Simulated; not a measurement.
# Si2S2Hf2, a composed functional: a self-consistent calculation at fixed positions

Program: an electronic-structure code (development build), plane waves with its own PAW datasets. The cell is disordered. It was generated, and needn't be a real material.

## Input

Lengths are in Å, energies in eV and positions fractional. Keys for the starting density, mixing and convergence are left out.

```yaml
crystal:
  lattice:
    - [4.040779, 0.262104, 0.699557]
    - [-0.28315, 4.794712, 0.001974]
    - [-0.514309, 0.34093, 5.217996]
  atoms:
    - { symbol: Si, position: [0.461703, 0.941972, 0.595993] }
    - { symbol: Si, position: [0.201584, 0.624036, 0.892605] }
    - { symbol: S, position: [0.959463, 0.127062, 0.592954] }
    - { symbol: S, position: [0.71039, 0.465304, 0.80089] }
    - { symbol: Hf, position: [0.772094, 0.990068, 0.09226] }
    - { symbol: Hf, position: [0.41053, 0.468653, 0.357983] }
kpoints:
  mp_grid: { grid: [5, 4, 4], shift: [0.5, 0.5, 0.0] }
magnetization:
  spin_polarized: false
scf:
  occupations: { method: cold, width: 0.097 }
  lower_state_search: "off"
hamiltonian:
  pseudopotentials: { kind: paw }
  xc:
    exchange: { pbe: { weight: 1.0, kappa: 0.792, mu: 0.2612 } }
    correlation: lyp
basis:
  ecutwfc: 420
```

## Result

- Free energy: -34637.3937 eV per cell, -5772.8990 eV per atom (its zero depends on the PAW datasets)
- Energy extrapolated to zero smearing: -34637.3939 eV per cell
- Valence electrons: 72
- k-points at the start of the run: 40
- Spin: not polarised

Electrons near each atom are the smooth valence density's integral over a sphere (radii in Å: Si 1.40, S 1.32, Hf 1.40). The spheres may overlap, only waves up to 11 Å⁻¹ are summed, and the values aren't ionic charges.

| Atom | Electrons |
|---|---|
| Si 1 | 3.95 |
| Si 2 | 3.84 |
| S 3 | 5.81 |
| S 4 | 5.78 |
| Hf 5 | 23.99 |
| Hf 6 | 24.07 |

Long-wave Fourier components of the smooth valence density, as the integral over the cell of the density times exp(-iG·r), in electrons:

| h k l | d, Å | Re | Im |
|---|---|---|---|
| 0 0 1 | 5.226 | 2.18 | -19.7 |
| 0 1 0 | 4.791 | -0.25 | -4.23 |
| 1 0 0 | 4.097 | -13.2 | 11.5 |
| 0 1 1 | 3.663 | 21.5 | 8.17 |
| 0 1 -1 | 3.413 | 23.7 | 2.81 |
| 1 0 1 | 3.352 | 11.1 | 32.4 |
| 1 1 0 | 3.114 | 17.4 | 26.5 |
| 1 -1 0 | 3.113 | 19.3 | 24.2 |
| 1 0 -1 | 3.110 | 10.1 | 9.44 |
| 1 1 1 | 2.807 | 13.6 | 0.13 |
| 1 -1 1 | 2.689 | 6.29 | -6.14 |
| 1 -1 -1 | 2.660 | -21.2 | 20.9 |
| 0 0 2 | 2.613 | 2.62 | 0.36 |
| 1 1 -1 | 2.560 | -25.2 | 14.9 |

This state isn't known to be the ground state.
